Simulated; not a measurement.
# RbLuO2H, a composed functional: a self-consistent calculation at fixed positions

Program: an electronic-structure code (development build), plane waves with its own PAW datasets. The cell is a crystal's, with a point defect. It was generated, and needn't be a real material.

## Input

Lengths are in Å, energies in eV and positions fractional. Keys for the starting density, mixing and convergence are left out.

```yaml
crystal:
  lattice:
    - [3.465379, 0.099472, 0.014258]
    - [-1.646544, 2.877409, 0.03905]
    - [-0.030661, -1.851316, 6.781878]
  atoms:
    - { symbol: Rb, position: [0.018589, 0.009115, 0.008369] }
    - { symbol: Lu, position: [0.50575, 0.977251, 0.501523] }
    - { symbol: O, position: [0.197584, 0.441149, 0.676984] }
    - { symbol: O, position: [0.772113, 0.571258, 0.343168] }
    - { symbol: H, position: [0.710209, 0.70689, 0.247877] }
kpoints:
  mp_grid: { grid: [4, 4, 2], shift: [0, 0, 0] }
magnetization:
  spin_polarized: false
scf:
  occupations: { method: methfessel_paxton, width: 0.1141 }
hamiltonian:
  pseudopotentials: { kind: paw }
  xc: { preset: r2scan0, exx: 0.289 }
basis:
  ecutwfc: 500
```

## Result

The hybrid ran on the mesh above. Its free energy and density were then corrected to a 6×6×3 mesh, by adding the change that an r2SCAN run showed between the two meshes.

- Free energy: -19170.9770 eV per cell, -3834.1954 eV per atom (its zero depends on the PAW datasets)
- Valence electrons: 47
- k-points at the start of the run: 20
- Spin: not polarised

Electrons near each atom are the smooth valence density's integral over a sphere (radii in Å: Rb 1.40, Lu 1.40, O 0.95, H 0.66). The spheres may overlap, only waves up to 11 Å⁻¹ are summed, and the values aren't ionic charges.

| Atom | Electrons |
|---|---|
| Rb 1 | 7.56 |
| Lu 2 | 23.10 |
| O 3 | 5.70 |
| O 4 | 6.00 |
| H 5 | 1.14 |

Long-wave Fourier components of the smooth valence density, as the integral over the cell of the density times exp(-iG·r), in electrons:

| h k l | d, Å | Re | Im |
|---|---|---|---|
| 0 0 1 | 6.810 | -21.0 | -0.59 |
| 0 0 2 | 3.405 | 17.6 | -0.38 |
| 1 0 0 | 3.033 | -11.2 | 0.73 |
| 1 0 -1 | 2.911 | 11.9 | -2.27 |
| 0 1 -1 | 2.881 | -12.3 | -2.55 |
| 1 -1 0 | 2.880 | -10.6 | 3.10 |
| 0 1 0 | 2.832 | 12.1 | 3.03 |
| 1 -1 1 | 2.788 | 11.8 | -4.51 |
| 1 0 1 | 2.648 | 25.9 | -0.89 |
| 1 -1 -1 | 2.535 | 24.5 | -1.02 |
| 0 1 -2 | 2.504 | 24.7 | 2.71 |
| 1 0 -2 | 2.422 | -6.41 | 1.02 |
| 0 1 1 | 2.412 | -5.34 | -2.84 |
| 1 -1 2 | 2.357 | -6.20 | 2.50 |

This state isn't known to be the ground state.
